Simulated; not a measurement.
# Rb2Sn2, r2SCAN: a self-consistent calculation at fixed positions

Program: an electronic-structure code (development build), plane waves with its own PAW datasets. The cell is a known structure type with other elements put in, then strained and with its atoms displaced. It was generated, and needn't be a real material.

## Input

Lengths are in Å, energies in eV and positions fractional. Keys for the starting density, mixing and convergence are left out.

```yaml
crystal:
  lattice:
    - [4.551305, -0.045685, 0.057131]
    - [-2.315217, 4.199354, -0.067745]
    - [0.079638, -0.063063, 6.443165]
  atoms:
    - { symbol: Rb, position: [0.336937, 0.687185, 0.25553] }
    - { symbol: Rb, position: [0.6542, 0.31067, 0.769088] }
    - { symbol: Sn, position: [0.023809, 0.980489, 0.001221] }
    - { symbol: Sn, position: [0.009234, 0.00254, 0.507037] }
kpoints:
  mp_grid: { grid: [5, 4, 3], shift: [0.0, 0.5, 0.5] }
magnetization:
  spin_polarized: false
scf:
  occupations: { method: fermi_dirac }
  lower_state_search: "off"
hamiltonian:
  pseudopotentials: { kind: paw }
  xc: r2scan
basis:
  ecutwfc: 500
```

## Result

- Free energy: -18628.8924 eV per cell, -4657.2231 eV per atom (its zero depends on the PAW datasets)
- Energy extrapolated to zero smearing: -18628.7885 eV per cell
- Valence electrons: 46
- k-points at the start of the run: 30
- Spin: not polarised

Electrons near each atom are the smooth valence density's integral over a sphere (radii in Å: Rb 1.40, Sn 1.40). The spheres may overlap, only waves up to 11 Å⁻¹ are summed, and the values aren't ionic charges.

| Atom | Electrons |
|---|---|
| Rb 1 | 7.63 |
| Rb 2 | 7.64 |
| Sn 3 | 12.32 |
| Sn 4 | 12.29 |

Long-wave Fourier components of the smooth valence density, as its integral over the cell times exp(-iG·r), in electrons:

| h k l | d, Å | Re | Im |
|---|---|---|---|
| 0 0 1 | 6.441 | 0.63 | 0.41 |
| 0 1 0 | 4.175 | 16.1 | 1.08 |
| 1 -1 0 | 4.028 | 13.4 | -3.29 |
| 1 0 0 | 3.963 | 13.9 | -2.27 |
| 0 1 -1 | 3.534 | -9.40 | 0.17 |
| 0 1 1 | 3.474 | 8.86 | 1.00 |
| 1 -1 1 | 3.463 | 7.42 | -2.22 |
| 1 0 1 | 3.395 | -8.30 | -0.08 |
| 1 -1 -1 | 3.369 | -8.33 | -3.13 |
| 1 0 -1 | 3.357 | 7.64 | -0.37 |
| 0 0 2 | 3.220 | 8.36 | 0.50 |
| 0 1 -2 | 2.574 | 15.9 | 1.79 |
| 1 -1 2 | 2.554 | 17.7 | -3.47 |
| 0 1 2 | 2.527 | 16.6 | -0.40 |

This state isn't known to be the ground state.
